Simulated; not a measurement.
# Be2Cu2, PBE +U: a self-consistent calculation at fixed positions

Program: an electronic-structure code (development build), plane waves with its own PAW datasets. The cell matches entry 9008807 of the Crystallography Open Database, at 1.024 times its volume per atom.

## Input

Lengths are in Å, energies in eV and positions fractional. Keys for the starting density, mixing and convergence are left out.

```yaml
crystal:
  lattice:
    - [2.719424, 0.0, 2.719424]
    - [0.0, 2.719424, 0.0]
    - [2.719424, 0.0, -2.719424]
  atoms:
    - { symbol: Be, position: [0.0, 0.0, 0.0] }
    - { symbol: Be, position: [0.5, 0.0, 0.5] }
    - { symbol: Cu, position: [0.0, 0.5, 0.5] }
    - { symbol: Cu, position: [0.5, 0.5, 0.0] }
kpoints:
  mp_grid: { grid: [5, 7, 5], shift: [0.0, 0.0, 0.0] }
magnetization:
  spin_polarized: true
  magnetic_field: 5.0
scf:
  occupations: { method: cold, width: 0.0151 }
hamiltonian:
  pseudopotentials: { kind: paw }
  xc: pbe
  hubbard:
    projectors: all-electron-ortho-atomic
    sites: [{ species: Cu, l: d, u_eff: 2.95 }]
basis:
  ecutwfc: 420
```

## Result

- Free energy: -13435.7260 eV per cell, -3358.9315 eV per atom (its zero depends on the PAW datasets)
- Energy extrapolated to zero smearing: -13435.7259 eV per cell
- Valence electrons: 42
- k-points at the start of the run: 24
- Spin: collinear, with every site's spin moment under 0.01 μB

Electrons near each atom are the smooth valence density's integral over a sphere (radii in Å: Be 1.31, Cu 1.40). The spheres may overlap, only waves up to 11 Å⁻¹ are summed, and the values aren't ionic charges.

| Atom | Electrons |
|---|---|
| Be 1 | 2.09 |
| Be 2 | 2.09 |
| Cu 3 | 18.96 |
| Cu 4 | 18.96 |

Long-wave Fourier components of the smooth valence density, as its integral over the cell times exp(-iG·r), in electrons:

| h k l | d, Å | Re | Im |
|---|---|---|---|
| 0 1 0 | 2.719 | -26.9 | 0.00 |
| 1 0 1 | 2.719 | -26.9 | 0.00 |
| 1 0 -1 | 2.719 | -26.9 | 0.00 |
| 0 0 2 | 1.923 | 21.9 | 0.00 |
| 1 1 1 | 1.923 | 21.9 | 0.00 |
| 1 1 -1 | 1.923 | 21.9 | 0.00 |
| 1 -1 1 | 1.923 | 21.9 | 0.00 |
| 1 -1 -1 | 1.923 | 21.9 | 0.00 |
| 2 0 0 | 1.923 | 21.9 | 0.00 |
| 0 1 2 | 1.570 | -18.2 | 0.00 |
| 0 1 -2 | 1.570 | -18.2 | 0.00 |
| 2 1 0 | 1.570 | -18.2 | 0.00 |
| 2 -1 0 | 1.570 | -18.2 | 0.00 |
| 0 2 0 | 1.360 | 15.1 | 0.00 |

This state isn't known to be the ground state.
